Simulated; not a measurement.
# CuAlS2, a composed functional: a self-consistent calculation at fixed positions

Program: an electronic-structure code (development build), plane waves with its own PAW datasets. The cell is a known structure type with other elements put in, then strained and with its atoms displaced. It was generated, and needn't be a real material.

## Input

Lengths are in Å, energies in eV and positions fractional. Keys for the starting density, mixing and convergence are left out.

```yaml
crystal:
  lattice:
    - [3.463341, -0.078801, -0.016056]
    - [-1.799914, 2.957285, 0.019942]
    - [-0.031378, 0.026885, 6.641594]
  atoms:
    - { symbol: Cu, position: [0.32778, 0.663863, 0.563671] }
    - { symbol: Al, position: [0.008665, 0.017169, 0.986234] }
    - { symbol: S, position: [0.319035, 0.642553, 0.187796] }
    - { symbol: S, position: [0.658694, 0.320719, 0.819691] }
kpoints:
  mp_grid: { grid: [4, 4, 2], shift: [0, 0, 0] }
magnetization:
  spin_polarized: false
scf:
  occupations: { method: fermi_dirac, width: 0.0367 }
hamiltonian:
  pseudopotentials: { kind: paw }
  xc:
    exchange: pbe
    correlation: pbe
    exx: { coeff: 0.471, omega: 0.233 }
basis:
  ecutwfc: 420
```

## Result

The hybrid ran on the mesh above. Its free energy and density were then corrected to a 6×6×3 mesh, by adding the change that a PBE run showed between the two meshes.

- Free energy: -8970.7150 eV per cell, -2242.6787 eV per atom (its zero depends on the PAW datasets)
- Valence electrons: 34
- k-points at the start of the run: 20
- Spin: not polarised

Electrons near each atom are the smooth valence density's integral over a sphere (radii in Å: Cu 1.40, Al 1.40, S 1.32). The spheres may overlap, only waves up to 11 Å⁻¹ are summed, and the values aren't ionic charges.

| Atom | Electrons |
|---|---|
| Cu 1 | 18.17 |
| Al 2 | 2.76 |
| S 3 | 5.55 |
| S 4 | 5.71 |

Long-wave Fourier components of the smooth valence density, as the integral over the cell of the density times exp(-iG·r), in electrons:

| h k l | d, Å | Re | Im |
|---|---|---|---|
| 0 0 1 | 6.641 | -10.2 | 6.91 |
| 0 0 2 | 3.321 | 7.09 | -10.7 |
| 1 -1 0 | 3.038 | -9.74 | 12.8 |
| 1 0 0 | 2.917 | -8.85 | -13.0 |
| 0 1 0 | 2.916 | -9.74 | 12.0 |
| 1 -1 -1 | 2.775 | 7.12 | -8.21 |
| 1 -1 1 | 2.750 | 5.02 | -14.1 |
| 0 1 1 | 2.677 | 4.59 | -13.6 |
| 1 0 -1 | 2.675 | 4.04 | 14.1 |
| 1 0 1 | 2.667 | 6.81 | 8.52 |
| 0 1 -1 | 2.662 | 7.31 | -8.81 |
| 1 -1 -2 | 2.255 | -13.3 | 2.93 |
| 1 -1 2 | 2.228 | 5.67 | 11.9 |
| 0 0 3 | 2.214 | -6.91 | 11.7 |

This state isn't known to be the ground state.
